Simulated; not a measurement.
# La2O2I2, r2SCAN: a self-consistent calculation at fixed positions

Program: an electronic-structure code (development build), plane waves with its own PAW datasets. The cell matches entry 9009171 of the Crystallography Open Database, at 1.021 times its volume per atom.

## Input

Lengths are in Å, energies in eV and positions fractional. Keys for the starting density, mixing and convergence are left out.

```yaml
crystal:
  lattice:
    - [4.172644, 0.0, 0.0]
    - [0.0, 4.172644, 0.0]
    - [0.0, 0.0, 9.189081]
  atoms:
    - { symbol: La, position: [0.0, 0.5, 0.135] }
    - { symbol: La, position: [0.5, 0.0, 0.865] }
    - { symbol: O, position: [0.0, 0.0, 0.0] }
    - { symbol: O, position: [0.5, 0.5, 0.0] }
    - { symbol: I, position: [0.0, 0.5, 0.66] }
    - { symbol: I, position: [0.5, 0.0, 0.34] }
kpoints:
  mp_grid: { grid: [4, 4, 2], shift: [0.5, 0.5, 0.5] }
magnetization:
  spin_polarized: false
scf:
  occupations: { method: fermi_dirac }
  lower_state_search: "off"
hamiltonian:
  pseudopotentials: { kind: paw }
  xc: r2scan
basis:
  ecutwfc: 500
```

## Result

- Free energy: -28735.7486 eV per cell, -4789.2914 eV per atom (its zero depends on the PAW datasets)
- Energy extrapolated to zero smearing: -28735.7486 eV per cell
- Valence electrons: 68
- k-points at the start of the run: 3
- Spin: not polarised

Electrons near each atom are the smooth valence density's integral over a sphere (radii in Å: La 1.40, O 0.95, I 1.40). The spheres may overlap, only waves up to 11 Å⁻¹ are summed, and the values aren't ionic charges.

| Atom | Electrons |
|---|---|
| La 1 | 8.16 |
| La 2 | 8.16 |
| O 3 | 5.71 |
| O 4 | 5.71 |
| I 5 | 15.15 |
| I 6 | 15.15 |

Long-wave Fourier components of the smooth valence density, as its integral over the cell times exp(-iG·r), in electrons:

| h k l | d, Å | Re | Im |
|---|---|---|---|
| 0 0 1 | 9.189 | 7.36 | 0.00 |
| 0 0 2 | 4.595 | -2.04 | 0.00 |
| 0 1 1 | 3.799 | 0.00 | -12.2 |
| 0 1 -1 | 3.799 | 0.00 | 12.2 |
| 1 0 1 | 3.799 | 0.00 | 12.2 |
| 1 0 -1 | 3.799 | 0.00 | -12.2 |
| 0 1 2 | 3.089 | 0.00 | 27.2 |
| 0 1 -2 | 3.089 | 0.00 | -27.2 |
| 1 0 2 | 3.089 | 0.00 | -27.2 |
| 1 0 -2 | 3.089 | 0.00 | 27.2 |
| 0 0 3 | 3.063 | 22.8 | 0.00 |
| 1 1 0 | 2.950 | -18.6 | 0.00 |
| 1 -1 0 | 2.950 | -18.6 | 0.00 |
| 1 1 1 | 2.809 | 14.2 | 0.00 |

This state isn't known to be the ground state.
